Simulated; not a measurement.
# KHoS2, PBE: a self-consistent calculation at fixed positions

Program: an electronic-structure code (development build), plane waves with its own PAW datasets. The cell matches entry 2020013 of the Crystallography Open Database, at 1.034 times its volume per atom.

## Input

Lengths are in Å, energies in eV and positions fractional. Keys for the starting density, mixing and convergence are left out.

```yaml
crystal:
  lattice:
    - [4.05456, 0.0, 0.0]
    - [-2.02728, 3.511354, 0.0]
    - [-2.02728, 1.170451, 7.374076]
  atoms:
    - { symbol: K, position: [0.0, 0.0, 0.0] }
    - { symbol: Ho, position: [0.5, 0.5, 0.5] }
    - { symbol: S, position: [0.2343, 0.7657, 0.7029] }
    - { symbol: S, position: [0.7657, 0.2343, 0.2971] }
kpoints:
  mp_grid: { grid: [5, 5, 3], shift: [0.0, 0.0, 0.5] }
magnetization:
  spin_polarized: false
scf:
  occupations: { method: fermi_dirac }
  lower_state_search: "off"
hamiltonian:
  pseudopotentials: { kind: paw }
  xc: pbe
basis:
  ecutwfc: 420
```

## Result

- Free energy: -14665.7286 eV per cell, -3666.4321 eV per atom (its zero depends on the PAW datasets)
- Energy extrapolated to zero smearing: -14665.3853 eV per cell
- Valence electrons: 42
- k-points at the start of the run: 24
- Spin: not polarised

Electrons near each atom are the smooth valence density's integral over a sphere (radii in Å: K 1.40, Ho 1.40, S 1.32). The spheres may overlap, only waves up to 11 Å⁻¹ are summed, and the values aren't ionic charges.

| Atom | Electrons |
|---|---|
| K 1 | 7.86 |
| Ho 2 | 18.86 |
| S 3 | 5.34 |
| S 4 | 5.34 |

Long-wave Fourier components of the smooth valence density, as its integral over the cell times exp(-iG·r), in electrons:

| h k l | d, Å | Re | Im |
|---|---|---|---|
| 0 0 1 | 7.374 | -14.3 | 0.00 |
| 0 0 2 | 3.687 | 15.2 | 0.00 |
| 0 1 0 | 3.468 | -8.39 | 0.00 |
| 1 0 0 | 3.468 | -8.39 | 0.00 |
| 1 -1 -1 | 3.468 | -8.39 | 0.00 |
| 0 1 1 | 3.347 | 13.8 | 0.00 |
| 1 0 -1 | 3.347 | 13.8 | 0.00 |
| 1 -1 0 | 3.347 | 13.8 | 0.00 |
| 0 1 -1 | 2.964 | 23.3 | 0.00 |
| 1 0 1 | 2.964 | 23.3 | 0.00 |
| 1 -1 -2 | 2.964 | 23.3 | 0.00 |
| 0 1 2 | 2.750 | -5.94 | 0.00 |
| 1 0 -2 | 2.750 | -5.94 | 0.00 |
| 1 -1 1 | 2.750 | -5.94 | 0.00 |

This state isn't known to be the ground state.
